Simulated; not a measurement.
# Pb2Pd4Pr4, r2SCAN: a self-consistent calculation at fixed positions

Program: an electronic-structure code (development build), plane waves with its own PAW datasets. The cell is strained, with displaced atoms. It was generated, and needn't be a real material.

## Input

Lengths are in Å, energies in eV and positions fractional. Keys for the starting density, mixing and convergence are left out.

```yaml
crystal:
  lattice:
    - [8.062646, 0.268913, -0.007113]
    - [0.268913, 7.881093, -0.01448]
    - [-0.003464, -0.007052, 3.582486]
  atoms:
    - { symbol: Pb, position: [0.009426, 0.009591, 0.995435] }
    - { symbol: Pb, position: [0.503689, 0.504007, 0.991739] }
    - { symbol: Pd, position: [0.373979, 0.88156, 0.993895] }
    - { symbol: Pd, position: [0.119838, 0.373669, 0.002279] }
    - { symbol: Pd, position: [0.620063, 0.138181, 0.022392] }
    - { symbol: Pd, position: [0.884558, 0.611352, 0.965836] }
    - { symbol: Pr, position: [0.17002, 0.672636, 0.48972] }
    - { symbol: Pr, position: [0.320103, 0.170711, 0.455312] }
    - { symbol: Pr, position: [0.831859, 0.338246, 0.505802] }
    - { symbol: Pr, position: [0.682319, 0.838176, 0.540824] }
kpoints:
  mp_grid: { grid: [3, 3, 5], shift: [0.5, 0.0, 0.5] }
magnetization:
  spin_polarized: true
scf:
  occupations: { method: fermi_dirac }
hamiltonian:
  pseudopotentials: { kind: paw }
  xc: r2scan
basis:
  ecutwfc: 500
```

## Result

- Free energy: -79587.5063 eV per cell, -7958.7506 eV per atom (its zero depends on the PAW datasets)
- Energy extrapolated to zero smearing: -79587.3895 eV per cell
- Valence electrons: 152
- k-points at the start of the run: 23
- Spin: collinear
- Total spin moment of the cell: about 9.0 μB

Electrons near each atom are the smooth valence density's integral over a sphere (radii in Å: Pb 1.40, Pd 1.40, Pr 1.40). The spheres may overlap, only waves up to 11 Å⁻¹ are summed, and the values aren't ionic charges. The spin moments are the program's own, from other spheres that don't overlap.

| Atom | Electrons | Spin moment, μB |
|---|---|---|
| Pb 1 | 12.16 | -0.01 |
| Pb 2 | 12.14 | -0.01 |
| Pd 3 | 17.43 | -0.03 |
| Pd 4 | 17.54 | -0.03 |
| Pd 5 | 17.42 | -0.03 |
| Pd 6 | 17.54 | -0.04 |
| Pr 7 | 10.51 | 2.13 |
| Pr 8 | 10.57 | 2.06 |
| Pr 9 | 10.56 | 2.08 |
| Pr 10 | 10.50 | 2.12 |

Long-wave Fourier components of the smooth valence density, as its integral over the cell times exp(-iG·r), in electrons:

| h k l | d, Å | Re | Im |
|---|---|---|---|
| 1 0 0 | 8.049 | 2.29 | -1.25 |
| 0 1 0 | 7.868 | -1.32 | -2.99 |
| 1 1 0 | 5.826 | -18.1 | -2.73 |
| 1 -1 0 | 5.446 | -19.5 | -2.67 |
| 2 0 0 | 4.024 | 4.18 | -1.38 |
| 0 2 0 | 3.934 | 4.68 | -0.34 |
| 2 1 0 | 3.685 | -19.8 | -1.74 |
| 1 2 0 | 3.632 | 16.1 | 0.17 |
| 0 0 1 | 3.583 | 42.8 | 1.64 |
| 2 -1 0 | 3.489 | 15.1 | 0.07 |
| 1 -2 0 | 3.444 | -12.8 | 0.61 |
| 1 0 -1 | 3.275 | 3.39 | -3.82 |
| 1 0 1 | 3.271 | -4.55 | 1.42 |
| 0 1 -1 | 3.265 | 5.12 | 0.44 |

This state isn't known to be the ground state. An open f shell has many self-consistent states, and a run often ends in a higher one.
